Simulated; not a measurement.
# In2Au, PBE with spin-orbit coupling: a self-consistent calculation at fixed positions

Program: an electronic-structure code (development build), plane waves with its own PAW datasets. The cell is a known structure type with other elements put in, at an estimated volume. It was generated, and needn't be a real material.

## Input

Lengths are in Å, energies in eV and positions fractional. Keys for the starting density, mixing and convergence are left out.

```yaml
crystal:
  lattice:
    - [4.084161, 0.0, 0.0]
    - [-2.04208, 3.536987, 0.0]
    - [0.0, 0.0, 4.578422]
  atoms:
    - { symbol: In, position: [0.3333, 0.6667, 0.5] }
    - { symbol: In, position: [0.6666, 0.3333, 0.5] }
    - { symbol: Au, position: [0.0, 0.0, 0.0] }
kpoints:
  mp_grid: { grid: [5, 5, 4], shift: [0.0, 0.0, 0.0] }
magnetization:
  noncollinear: true
  spin_orbit: true
scf:
  occupations: { method: fermi_dirac }
hamiltonian:
  pseudopotentials: { kind: paw_fr }
  xc: pbe
basis:
  ecutwfc: 420
```

## Result

- Free energy: -24382.6791 eV per cell, -8127.5597 eV per atom (its zero depends on the PAW datasets)
- Energy extrapolated to zero smearing: -24382.6616 eV per cell
- Valence electrons: 45
- k-points at the start of the run: 27
- Spin: spinor wavefunctions, with every site's spin moment under 0.01 μB

Electrons near each atom are the smooth valence density's integral over a sphere (radii in Å: In 1.40, Au 1.40). The spheres may overlap, only waves up to 11 Å⁻¹ are summed, and the values aren't ionic charges.

| Atom | Electrons |
|---|---|
| In 1 | 12.01 |
| In 2 | 12.01 |
| Au 3 | 17.68 |

Long-wave Fourier components of the smooth valence density, as its integral over the cell times exp(-iG·r), in electrons:

| h k l | d, Å | Re | Im |
|---|---|---|---|
| 0 0 1 | 4.578 | -4.69 | 0.00 |
| 1 0 0 | 3.537 | 4.75 | 0.00 |
| 1 -1 0 | 3.537 | 4.75 | 0.00 |
| 0 1 0 | 3.537 | 4.75 | 0.00 |
| 1 0 1 | 2.799 | 18.0 | 0.00 |
| 1 0 -1 | 2.799 | 18.0 | 0.00 |
| 1 -1 1 | 2.799 | 18.0 | 0.00 |
| 1 -1 -1 | 2.799 | 18.0 | 0.00 |
| 0 1 1 | 2.799 | 18.0 | 0.00 |
| 0 1 -1 | 2.799 | 18.0 | 0.00 |
| 0 0 2 | 2.289 | 20.2 | 0.00 |
| 2 -1 0 | 2.042 | 16.9 | 0.01 |
| 1 1 0 | 2.042 | 16.9 | 0.00 |
| 1 -2 0 | 2.042 | 16.9 | 0.00 |

This state isn't known to be the ground state.
